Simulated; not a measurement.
# Ni6C2, PBE: a self-consistent calculation at fixed positions

Program: an electronic-structure code (development build), plane waves with its own PAW datasets. The cell is disordered. It was generated, and needn't be a real material.

## Input

Lengths are in Å, energies in eV and positions fractional. Keys for the starting density, mixing and convergence are left out.

```yaml
crystal:
  lattice:
    - [4.117614, 0.078953, 0.686305]
    - [-1.153311, 4.450686, 0.438133]
    - [0.163543, -0.871385, 4.711854]
  atoms:
    - { symbol: Ni, position: [0.567147, 0.216199, 0.457416] }
    - { symbol: Ni, position: [0.623923, 0.794638, 0.149318] }
    - { symbol: Ni, position: [0.122034, 0.48292, 0.354141] }
    - { symbol: Ni, position: [0.01374, 0.970592, 0.453494] }
    - { symbol: Ni, position: [0.152729, 0.106102, 0.932844] }
    - { symbol: Ni, position: [0.070068, 0.582971, 0.85607] }
    - { symbol: C, position: [0.576601, 0.51247, 0.800022] }
    - { symbol: C, position: [0.530433, 0.878772, 0.756845] }
kpoints:
  mp_grid: { grid: [5, 4, 4], shift: [0.5, 0.0, 0.0] }
magnetization:
  spin_polarized: false
scf:
  occupations: { method: fermi_dirac }
  lower_state_search: "off"
hamiltonian:
  pseudopotentials: { kind: paw }
  xc: pbe
basis:
  ecutwfc: 420
```

## Result

- Free energy: -35534.2382 eV per cell, -4441.7798 eV per atom (its zero depends on the PAW datasets)
- Energy extrapolated to zero smearing: -35534.0670 eV per cell
- Valence electrons: 116
- k-points at the start of the run: 42
- Spin: not polarised

Electrons near each atom are the smooth valence density's integral over a sphere (radii in Å: Ni 1.38, C 1.06). The spheres may overlap, only waves up to 11 Å⁻¹ are summed, and the values aren't ionic charges.

| Atom | Electrons |
|---|---|
| Ni 1 | 17.88 |
| Ni 2 | 17.90 |
| Ni 3 | 17.73 |
| Ni 4 | 17.82 |
| Ni 5 | 17.79 |
| Ni 6 | 17.96 |
| C 7 | 3.62 |
| C 8 | 3.57 |

Long-wave Fourier components of the smooth valence density, as its integral over the cell times exp(-iG·r), in electrons:

| h k l | d, Å | Re | Im |
|---|---|---|---|
| 0 0 1 | 4.699 | -5.38 | -9.09 |
| 0 1 0 | 4.507 | 5.38 | 1.35 |
| 1 0 0 | 4.015 | 18.5 | -12.0 |
| 1 0 1 | 3.361 | 10.7 | 1.75 |
| 1 -1 0 | 3.348 | 3.22 | 3.89 |
| 0 1 -1 | 3.340 | -6.51 | 18.9 |
| 0 1 1 | 3.172 | -0.32 | 13.7 |
| 1 -1 1 | 3.004 | 23.9 | 5.60 |
| 1 0 -1 | 2.816 | -7.51 | -14.0 |
| 1 1 0 | 2.739 | -14.1 | 11.1 |
| 1 -1 -1 | 2.514 | -6.60 | 13.6 |
| 1 1 1 | 2.464 | -15.5 | -19.6 |
| 0 0 2 | 2.350 | 15.6 | 33.9 |
| 1 1 -1 | 2.279 | -21.2 | -30.5 |

This state isn't known to be the ground state.
